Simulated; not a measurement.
# Mn2P2Rb2, RPBE: a self-consistent calculation at fixed positions

Program: an electronic-structure code (development build), plane waves with its own PAW datasets. The cell is strained, with displaced atoms. It was generated, and needn't be a real material. It carries a charge of +1 e.

## Input

Lengths are in Å, energies in eV and positions fractional. Keys for the starting density, mixing and convergence are left out.

```yaml
crystal:
  lattice:
    - [4.273711, -0.013017, 0.010616]
    - [-0.013017, 4.315066, 0.005235]
    - [0.019797, 0.009763, 7.999069]
  atoms:
    - { symbol: Mn, position: [0.990118, 0.060162, 0.014554] }
    - { symbol: Mn, position: [0.477598, 0.490593, 0.984369] }
    - { symbol: P, position: [0.972385, 0.537773, 0.173077] }
    - { symbol: P, position: [0.517688, 0.016199, 0.809475] }
    - { symbol: Rb, position: [0.002096, 0.496423, 0.634258] }
    - { symbol: Rb, position: [0.537102, 0.984353, 0.386878] }
kpoints:
  mp_grid: { grid: [4, 4, 3], shift: [0.0, 0.0, 0.0] }
magnetization:
  spin_polarized: false
scf:
  occupations: { method: fermi_dirac }
  lower_state_search: "off"
hamiltonian:
  pseudopotentials: { kind: paw }
  xc: rpbe
total_charge: 1
basis:
  ecutwfc: 420
```

## Result

- Free energy: -15879.8021 eV per cell, -2646.6337 eV per atom (its zero depends on the PAW datasets)
- Energy extrapolated to zero smearing: -15879.6204 eV per cell
- Valence electrons: 57
- k-points at the start of the run: 26
- Spin: not polarised

Electrons near each atom are the smooth valence density's integral over a sphere (radii in Å: Mn 1.40, P 1.39, Rb 1.40). The spheres may overlap, only waves up to 11 Å⁻¹ are summed, and the values aren't ionic charges.

| Atom | Electrons |
|---|---|
| Mn 1 | 14.09 |
| Mn 2 | 14.07 |
| P 3 | 4.34 |
| P 4 | 4.29 |
| Rb 5 | 7.48 |
| Rb 6 | 7.47 |

Long-wave Fourier components of the smooth valence density, as the integral over the cell of the density times exp(-iG·r), in electrons:

| h k l | d, Å | Re | Im |
|---|---|---|---|
| 0 0 1 | 7.999 | 20.7 | 1.05 |
| 0 1 0 | 4.315 | -0.80 | -4.45 |
| 1 0 0 | 4.274 | 0.22 | 1.21 |
| 0 0 2 | 3.999 | 19.8 | -0.29 |
| 0 1 1 | 3.802 | -0.59 | -9.96 |
| 0 1 -1 | 3.794 | -2.44 | -0.37 |
| 1 0 1 | 3.777 | 1.96 | -1.12 |
| 1 0 -1 | 3.762 | -0.47 | -1.84 |
| 1 -1 0 | 3.046 | 7.97 | 6.11 |
| 1 1 0 | 3.027 | 8.00 | -0.12 |
| 0 1 2 | 2.937 | -0.52 | 2.35 |
| 0 1 -2 | 2.930 | 0.72 | -11.0 |
| 1 0 2 | 2.927 | -1.13 | -15.0 |
| 1 0 -2 | 2.913 | -0.18 | 13.1 |

This state isn't known to be the ground state. Spin polarisation was switched off, and a magnetic state may lie much lower.
